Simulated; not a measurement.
# Sm2Fe10, PBE +U: a self-consistent calculation at fixed positions

Program: an electronic-structure code (development build), plane waves with its own PAW datasets. The cell matches entry 1522578 of the Crystallography Open Database, at 1.002 times its volume per atom.

## Input

Lengths are in Å, energies in eV and positions fractional. Keys for the starting density, mixing and convergence are left out.

```yaml
crystal:
  lattice:
    - [2.48137251, 4.29786726, 0.0]
    - [7.44411754, -4.29786726, 0.0]
    - [0.0, 0.0, 4.15229674]
  atoms:
    - { symbol: Sm, position: [0.0, 0.0, 0.0], spin: 5.0 }
    - { symbol: Sm, position: [0.5, 0.5, 0.0], spin: 5.0 }
    - { symbol: Fe, position: [0.0, 0.3333, 0.0], spin: 4.0 }
    - { symbol: Fe, position: [0.5, 0.8333, 0.0], spin: 4.0 }
    - { symbol: Fe, position: [0.49995, 0.16665, 0.0], spin: 4.0 }
    - { symbol: Fe, position: [0.99995, 0.66665, 0.0], spin: 4.0 }
    - { symbol: Fe, position: [0.25, 0.25, 0.5], spin: 4.0 }
    - { symbol: Fe, position: [0.75, 0.75, 0.5], spin: 4.0 }
    - { symbol: Fe, position: [0.0, 0.5, 0.5], spin: 4.0 }
    - { symbol: Fe, position: [0.5, 0.0, 0.5], spin: 4.0 }
    - { symbol: Fe, position: [0.25, 0.75, 0.5], spin: 4.0 }
    - { symbol: Fe, position: [0.75, 0.25, 0.5], spin: 4.0 }
kpoints:
  mp_grid: { grid: [4, 2, 4], shift: [0.5, 0.5, 0.0] }
magnetization:
  spin_polarized: true
scf:
  occupations: { method: methfessel_paxton, width: 0.0244 }
  lower_state_search: full
hamiltonian:
  pseudopotentials: { kind: paw }
  xc: pbe
  hubbard:
    projectors: all-electron-ortho-atomic
    sites:
      - { species: Fe, l: d, u_eff: 3.58 }
      - { species: Sm, l: f, u_eff: 2.44 }
basis:
  ecutwfc: 420
```

## Result

- Free energy: -61267.8605 eV per cell, -5105.6550 eV per atom (its zero depends on the PAW datasets)
- Energy extrapolated to zero smearing: -61267.8606 eV per cell
- Valence electrons: 192
- k-points at the start of the run: 16 (the crystal's symmetry wasn't imposed)
- Spin: collinear
- Total spin moment of the cell: about 16.0 μB

Electrons near each atom are the smooth valence density's integral over a sphere (radii in Å: Sm 1.40, Fe 1.40). The spheres may overlap, only waves up to 11 Å⁻¹ are summed, and the values aren't ionic charges. The spin moments are the program's own, from other spheres that don't overlap.

| Atom | Electrons | Spin moment, μB |
|---|---|---|
| Sm 1 | 13.91 | -5.60 |
| Sm 2 | 13.91 | -5.60 |
| Fe 3 | 15.83 | 2.78 |
| Fe 4 | 15.83 | 2.78 |
| Fe 5 | 15.83 | 2.78 |
| Fe 6 | 15.83 | 2.78 |
| Fe 7 | 15.88 | 2.81 |
| Fe 8 | 15.88 | 2.81 |
| Fe 9 | 15.88 | 2.80 |
| Fe 10 | 15.88 | 2.80 |
| Fe 11 | 15.87 | 2.81 |
| Fe 12 | 15.87 | 2.81 |

Long-wave Fourier components of the smooth valence density, as its integral over the cell times exp(-iG·r), in electrons:

| h k l | d, Å | Re | Im |
|---|---|---|---|
| 1 -1 0 | 4.298 | -30.7 | 0.00 |
| 0 2 0 | 4.298 | -30.8 | -0.01 |
| 1 1 0 | 4.298 | -30.8 | -0.01 |
| 0 0 1 | 4.152 | -3.96 | 0.00 |
| 1 -1 1 | 2.986 | 17.5 | 0.00 |
| 1 -1 -1 | 2.986 | 17.5 | 0.00 |
| 0 2 1 | 2.986 | 17.5 | -0.01 |
| 0 2 -1 | 2.986 | 17.4 | -0.01 |
| 1 1 1 | 2.986 | 17.4 | -0.01 |
| 1 1 -1 | 2.986 | 17.5 | -0.01 |
| 1 -3 0 | 2.481 | 34.6 | -0.01 |
| 2 0 0 | 2.481 | 34.6 | 0.01 |
| 1 3 0 | 2.481 | 34.6 | 0.03 |
| 2 -2 0 | 2.149 | 47.3 | 0.00 |

This state isn't known to be the ground state. An open f shell has many self-consistent states, and a run often ends in a higher one.
